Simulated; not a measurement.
# SbNi2Li3O6, PBE: a self-consistent calculation at fixed positions

Program: an electronic-structure code (development build), plane waves with its own PAW datasets. The cell is disordered. It was generated, and needn't be a real material.

## Input

Lengths are in Å, energies in eV and positions fractional. Keys for the starting density, mixing and convergence are left out.

```yaml
crystal:
  lattice:
    - [4.493431, 0.002541, -0.988516]
    - [-0.550514, 5.115956, 0.951784]
    - [-0.627964, 0.362734, 5.813156]
  atoms:
    - { symbol: Sb, position: [0.160283, 0.616418, 0.204749] }
    - { symbol: Ni, position: [0.886564, 0.151079, 0.164576] }
    - { symbol: Ni, position: [0.35522, 0.276919, 0.033959] }
    - { symbol: Li, position: [0.892966, 0.055684, 0.764813] }
    - { symbol: Li, position: [0.271403, 0.736889, 0.774296] }
    - { symbol: Li, position: [0.362225, 0.24753, 0.608939] }
    - { symbol: O, position: [0.606903, 0.0657, 0.396994] }
    - { symbol: O, position: [0.834873, 0.475578, 0.641445] }
    - { symbol: O, position: [0.902612, 0.759753, 0.417469] }
    - { symbol: O, position: [0.251412, 0.935248, 0.408644] }
    - { symbol: O, position: [0.732265, 0.642942, 0.823363] }
    - { symbol: O, position: [0.699115, 0.792035, 0.051009] }
kpoints:
  mp_grid: { grid: [4, 4, 4], shift: [0.5, 0.0, 0.0] }
magnetization:
  spin_polarized: false
scf:
  occupations: { method: fermi_dirac }
  lower_state_search: "off"
hamiltonian:
  pseudopotentials: { kind: paw }
  xc: pbe
basis:
  ecutwfc: 420
```

## Result

- Free energy: -22166.5780 eV per cell, -1847.2148 eV per atom (its zero depends on the PAW datasets)
- Energy extrapolated to zero smearing: -22166.4572 eV per cell
- Valence electrons: 96
- k-points at the start of the run: 32
- Spin: not polarised

Electrons near each atom are the smooth valence density's integral over a sphere (radii in Å: Sb 1.40, Ni 1.38, Li 1.40, O 0.95). The spheres may overlap, only waves up to 11 Å⁻¹ are summed, and the values aren't ionic charges.

| Atom | Electrons |
|---|---|
| Sb 1 | 13.08 |
| Ni 2 | 17.71 |
| Ni 3 | 17.45 |
| Li 4 | 3.08 |
| Li 5 | 3.14 |
| Li 6 | 2.82 |
| O 7 | 5.51 |
| O 8 | 5.41 |
| O 9 | 5.47 |
| O 10 | 5.57 |
| O 11 | 5.46 |
| O 12 | 5.54 |

Long-wave Fourier components of the smooth valence density, as its integral over the cell times exp(-iG·r), in electrons:

| h k l | d, Å | Re | Im |
|---|---|---|---|
| 0 0 1 | 5.417 | 17.0 | -24.4 |
| 0 1 0 | 5.052 | 2.71 | -7.93 |
| 1 0 0 | 4.353 | 8.67 | 1.55 |
| 0 1 1 | 4.185 | -11.1 | -24.8 |
| 1 0 -1 | 4.020 | 2.51 | 5.46 |
| 1 -1 -1 | 3.561 | 3.36 | 2.32 |
| 1 -1 0 | 3.412 | 3.97 | 0.95 |
| 0 1 -1 | 3.345 | 1.59 | -4.24 |
| 1 1 0 | 3.194 | -4.27 | 13.8 |
| 1 0 1 | 2.990 | -8.92 | -13.5 |
| 1 1 -1 | 2.848 | -16.2 | 16.4 |
| 0 0 2 | 2.709 | 0.80 | -14.0 |
| 1 0 -2 | 2.681 | -17.4 | 1.00 |
| 1 -1 -2 | 2.673 | 5.44 | -13.6 |

This state isn't known to be the ground state.
